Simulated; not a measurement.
# CrIn6K2Na, PBEsol: a self-consistent calculation at fixed positions

Program: an electronic-structure code (development build), plane waves with its own PAW datasets. The cell is a slab in vacuum. It was generated, and needn't be a real material.

## Input

Lengths are in Å, energies in eV and positions fractional. Keys for the starting density, mixing and convergence are left out.

```yaml
crystal:
  lattice:
    - [7.053288, 0.0, 0.0]
    - [-3.339995, 5.766405, 0.0]
    - [0.0, 0.0, 17.975285]
  atoms:
    - { symbol: Cr, position: [0.329195, 0.671116, 0.275985] }
    - { symbol: In, position: [0.840854, 0.200999, 0.03918] }
    - { symbol: In, position: [0.276859, 0.190756, 0.034451] }
    - { symbol: In, position: [0.468953, 0.541571, 0.199748] }
    - { symbol: In, position: [0.010557, 0.540945, 0.209678] }
    - { symbol: In, position: [0.461443, 0.992598, 0.202278] }
    - { symbol: In, position: [0.822772, 0.742178, 0.037465] }
    - { symbol: K, position: [0.303265, 0.698084, 0.039095] }
    - { symbol: K, position: [0.980564, 0.036907, 0.202043] }
    - { symbol: Na, position: [0.638391, 0.363332, 0.128012] }
kpoints:
  mp_grid: { grid: [3, 3, 1], shift: [0.5, 0.5, 0.0] }
magnetization:
  spin_polarized: false
scf:
  occupations: { method: fermi_dirac }
  lower_state_search: "off"
hamiltonian:
  pseudopotentials: { kind: paw }
  xc: pbesol
basis:
  ecutwfc: 420
```

## Result

- Free energy: -40999.3441 eV per cell, -4099.9344 eV per atom (its zero depends on the PAW datasets)
- Energy extrapolated to zero smearing: -40999.1740 eV per cell
- Valence electrons: 119
- k-points at the start of the run: 5
- Spin: not polarised

Electrons near each atom are the smooth valence density's integral over a sphere (radii in Å: Cr 1.40, In 1.40, K 1.40, Na 1.40). The spheres may overlap, only waves up to 11 Å⁻¹ are summed, and the values aren't ionic charges.

| Atom | Electrons |
|---|---|
| Cr 1 | 13.92 |
| In 2 | 11.42 |
| In 3 | 11.40 |
| In 4 | 11.89 |
| In 5 | 11.65 |
| In 6 | 11.69 |
| In 7 | 11.41 |
| K 8 | 7.89 |
| K 9 | 7.88 |
| Na 10 | 8.87 |

Long-wave Fourier components of the smooth valence density, as its integral over the cell times exp(-iG·r), in electrons:

| h k l | d, Å | Re | Im |
|---|---|---|---|
| 0 0 1 | 17.975 | 63.3 | -76.1 |
| 0 0 2 | 8.988 | -10.5 | -49.1 |
| 1 0 0 | 6.103 | -7.87 | -8.04 |
| 0 0 3 | 5.992 | -0.59 | 5.37 |
| 1 -1 0 | 5.930 | -6.70 | 7.52 |
| 1 0 1 | 5.779 | -8.12 | 16.8 |
| 1 0 -1 | 5.779 | 12.2 | -5.00 |
| 0 1 0 | 5.766 | -9.92 | 6.39 |
| 1 -1 1 | 5.632 | 13.6 | 7.03 |
| 1 -1 -1 | 5.632 | -2.64 | -15.4 |
| 0 1 1 | 5.491 | 10.9 | 4.26 |
| 0 1 -1 | 5.491 | -9.06 | -19.0 |
| 1 0 2 | 5.049 | 20.7 | 17.5 |
| 1 0 -2 | 5.049 | 5.28 | 11.2 |

This state isn't known to be the ground state.
